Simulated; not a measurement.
# SbAuLi2, r2SCAN: a self-consistent calculation at fixed positions

Program: an electronic-structure code (development build), plane waves with its own PAW datasets. The cell is a known structure type with other elements put in, at an estimated volume. It was generated, and needn't be a real material.

## Input

Lengths are in Å, energies in eV and positions fractional. Keys for the starting density, mixing and convergence are left out.

```yaml
crystal:
  lattice:
    - [0.0, 3.260155, 3.260155]
    - [3.260155, 0.0, 3.260155]
    - [3.260155, 3.260155, 0.0]
  atoms:
    - { symbol: Sb, position: [0.0, 0.0, 0.0] }
    - { symbol: Au, position: [0.75, 0.75, 0.75] }
    - { symbol: Li, position: [0.5, 0.5, 0.5] }
    - { symbol: Li, position: [0.25, 0.25, 0.25] }
kpoints:
  mp_grid: { grid: [5, 5, 5], shift: [0.0, 0.0, 0.0] }
magnetization:
  spin_polarized: false
scf:
  occupations: { method: fermi_dirac }
  lower_state_search: "off"
hamiltonian:
  pseudopotentials: { kind: paw }
  xc: r2scan
basis:
  ecutwfc: 500
```

## Result

- Free energy: -20075.1661 eV per cell, -5018.7915 eV per atom (its zero depends on the PAW datasets)
- Energy extrapolated to zero smearing: -20075.1596 eV per cell
- Valence electrons: 40
- k-points at the start of the run: 10
- Spin: not polarised

Electrons near each atom are the smooth valence density's integral over a sphere (radii in Å: Sb 1.40, Au 1.40, Li 1.40). The spheres may overlap, only waves up to 11 Å⁻¹ are summed, and the values aren't ionic charges.

| Atom | Electrons |
|---|---|
| Sb 1 | 13.22 |
| Au 2 | 17.93 |
| Li 3 | 2.66 |
| Li 4 | 2.68 |

Long-wave Fourier components of the smooth valence density, as its integral over the cell times exp(-iG·r), in electrons:

| h k l | d, Å | Re | Im |
|---|---|---|---|
| 0 0 1 | 3.764 | 8.42 | 11.8 |
| 0 1 0 | 3.764 | 8.42 | 11.8 |
| 1 0 0 | 3.764 | 8.42 | 11.8 |
| 1 1 1 | 3.764 | 8.42 | -11.8 |
| 0 1 1 | 3.260 | -3.06 | 0.00 |
| 1 0 1 | 3.260 | -3.06 | 0.00 |
| 1 1 0 | 3.260 | -3.06 | 0.00 |
| 0 1 -1 | 2.305 | 18.7 | 0.00 |
| 1 0 -1 | 2.305 | 18.7 | 0.00 |
| 1 1 2 | 2.305 | 18.7 | 0.00 |
| 1 2 1 | 2.305 | 18.7 | 0.00 |
| 1 -1 0 | 2.305 | 18.7 | 0.00 |
| 2 1 1 | 2.305 | 18.7 | 0.00 |
| 0 1 2 | 1.966 | 4.23 | -5.32 |

This state isn't known to be the ground state.
